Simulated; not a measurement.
# S8Pd2P2K2, a composed functional: a self-consistent calculation at fixed positions

Program: an electronic-structure code (development build), plane waves with its own PAW datasets. The cell is a known structure type with other elements put in, then strained and with its atoms displaced. It was generated, and needn't be a real material.

## Input

Lengths are in Å, energies in eV and positions fractional. Keys for the starting density, mixing and convergence are left out.

```yaml
crystal:
  lattice:
    - [0.035125, 7.618702, -0.021153]
    - [7.587576, 0.035125, -0.062352]
    - [3.863531, 3.844615, -6.353996]
  atoms:
    - { symbol: S, position: [0.273979, 0.504542, 0.735398] }
    - { symbol: S, position: [0.500862, 0.992981, 0.692725] }
    - { symbol: S, position: [0.964202, 0.790712, 0.736334] }
    - { symbol: S, position: [0.7574, 0.266158, 0.748403] }
    - { symbol: S, position: [0.213876, 0.718836, 0.280502] }
    - { symbol: S, position: [0.006988, 0.188983, 0.275654] }
    - { symbol: S, position: [0.537999, 0.007926, 0.268699] }
    - { symbol: S, position: [0.712587, 0.503264, 0.298041] }
    - { symbol: Pd, position: [0.986713, 0.487049, 0.998596] }
    - { symbol: Pd, position: [0.514501, 0.020746, 0.988851] }
    - { symbol: P, position: [0.24206, 0.752844, 0.510237] }
    - { symbol: P, position: [0.728454, 0.211578, 0.532538] }
    - { symbol: K, position: [0.26522, 0.251914, 0.481874] }
    - { symbol: K, position: [0.716574, 0.744957, 0.516012] }
kpoints:
  mp_grid: { grid: [3, 3, 3], shift: [0.5, 0.0, 0.0] }
magnetization:
  spin_polarized: false
scf:
  occupations: { method: fermi_dirac }
  lower_state_search: "off"
hamiltonian:
  pseudopotentials: { kind: paw }
  xc: { exchange: rpbe, correlation: none }
basis:
  ecutwfc: 420
```

## Result

- Free energy: -25469.5336 eV per cell, -1819.2524 eV per atom (its zero depends on the PAW datasets)
- Energy extrapolated to zero smearing: -25469.5311 eV per cell
- Valence electrons: 112
- k-points at the start of the run: 14
- Spin: not polarised

Electrons near each atom are the smooth valence density's integral over a sphere (radii in Å: S 1.32, Pd 1.40, P 1.39, K 1.40). The spheres may overlap, only waves up to 11 Å⁻¹ are summed, and the values aren't ionic charges.

| Atom | Electrons |
|---|---|
| S 1 | 5.57 |
| S 2 | 5.71 |
| S 3 | 5.31 |
| S 4 | 5.79 |
| S 5 | 5.35 |
| S 6 | 5.27 |
| S 7 | 5.31 |
| S 8 | 5.33 |
| Pd 9 | 17.39 |
| Pd 10 | 17.60 |
| P 11 | 4.99 |
| P 12 | 5.44 |
| K 13 | 7.84 |
| K 14 | 7.89 |

Long-wave Fourier components of the smooth valence density, as its integral over the cell times exp(-iG·r), in electrons:

| h k l | d, Å | Re | Im |
|---|---|---|---|
| 0 1 1 | 6.550 | -2.45 | -3.72 |
| 1 0 1 | 6.538 | 1.38 | 1.09 |
| 1 0 0 | 6.507 | -3.09 | 4.90 |
| 0 1 0 | 6.456 | 2.15 | -2.96 |
| 0 0 1 | 6.311 | 3.02 | 2.08 |
| 1 1 1 | 5.401 | -36.3 | 0.04 |
| 1 -1 0 | 5.351 | -36.1 | 1.06 |
| 1 1 2 | 4.135 | -34.7 | -1.88 |
| 1 -1 -1 | 4.097 | -33.3 | 1.23 |
| 1 1 0 | 4.072 | -31.9 | 3.31 |
| 1 -1 1 | 4.066 | -33.3 | -3.03 |
| 2 0 1 | 3.809 | 35.0 | 2.46 |
| 0 2 1 | 3.793 | 34.9 | 0.12 |
| 0 1 2 | 3.706 | 1.82 | -4.02 |

This state isn't known to be the ground state.
